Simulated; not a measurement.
# Dy3Te, LDA: a self-consistent calculation at fixed positions

Program: an electronic-structure code (development build), plane waves with its own PAW datasets. The cell is a known structure type with other elements put in, at an estimated volume. It was generated, and needn't be a real material.

## Input

Lengths are in Å, energies in eV and positions fractional. Keys for the starting density, mixing and convergence are left out.

```yaml
crystal:
  lattice:
    - [5.48481005, 0.0, 0.0]
    - [0.0, 5.48481005, 0.0]
    - [0.0, 0.0, 5.48481005]
  atoms:
    - { symbol: Dy, position: [0.0, 0.5, 0.5], spin: 5, spin_axis: [1.0, 0.0, 0.0] }
    - { symbol: Dy, position: [0.5, 0.0, 0.5], spin: 5, spin_axis: [1.0, 0.0, 0.0] }
    - { symbol: Dy, position: [0.5, 0.5, 0.0], spin: 5, spin_axis: [1.0, 0.0, 0.0] }
    - { symbol: Te, position: [0.0, 0.0, 0.0] }
kpoints:
  mp_grid: { grid: [4, 4, 4], shift: [0.5, 0.5, 0.5] }
magnetization:
  noncollinear: true
  spin_orbit: false
scf:
  occupations: { method: gaussian, width: 0.0373 }
hamiltonian:
  pseudopotentials: { kind: paw }
  xc: lda
basis:
  ecutwfc: 420
```

## Result

The moments were held by a constraint that the input above leaves out: spin_locking {"lock_directions": true}.

- Free energy: -37997.8898 eV per cell, -9499.4724 eV per atom (its zero depends on the PAW datasets)
- Energy extrapolated to zero smearing: -37997.8731 eV per cell
- Valence electrons: 76
- k-points at the start of the run: 4
- Spin: spinor wavefunctions
- Total spin moment of the cell: about (14.2, 0.0, 0.0) μB

Electrons near each atom are the smooth valence density's integral over a sphere (radii in Å: Dy 1.40, Te 1.40). The spheres may overlap, only waves up to 11 Å⁻¹ are summed, and the values aren't ionic charges. The spin moments are the program's own, under a smooth weight round each atom that overlaps its neighbours', so an atom can show some of a neighbour's spin and they needn't add up to the total.

| Atom | Electrons | Spin moment (x, y, z), μB |
|---|---|---|
| Dy 1 | 17.71 | 4.36, 0.00, 0.00 |
| Dy 2 | 17.71 | 4.36, 0.00, 0.00 |
| Dy 3 | 17.71 | 4.36, 0.00, 0.00 |
| Te 4 | 13.98 | 0.00, 0.00, 0.00 |

Long-wave Fourier components of the smooth valence density, as its integral over the cell times exp(-iG·r), in electrons:

| h k l | d, Å | Re | Im |
|---|---|---|---|
| 0 0 1 | 5.485 | -3.51 | 0.00 |
| 0 1 0 | 5.485 | -3.51 | 0.00 |
| 1 0 0 | 5.485 | -3.51 | 0.00 |
| 0 1 1 | 3.878 | -3.16 | 0.00 |
| 0 1 -1 | 3.878 | -3.16 | 0.00 |
| 1 0 1 | 3.878 | -3.16 | 0.00 |
| 1 0 -1 | 3.878 | -3.16 | 0.00 |
| 1 1 0 | 3.878 | -3.16 | 0.00 |
| 1 -1 0 | 3.878 | -3.16 | 0.00 |
| 1 1 1 | 3.167 | 48.9 | 0.00 |
| 1 1 -1 | 3.167 | 48.9 | 0.00 |
| 1 -1 1 | 3.167 | 48.9 | 0.00 |
| 1 -1 -1 | 3.167 | 48.9 | 0.00 |
| 0 0 2 | 2.742 | 44.1 | 0.00 |

An open f shell has many self-consistent states, and a run often ends in a higher one.
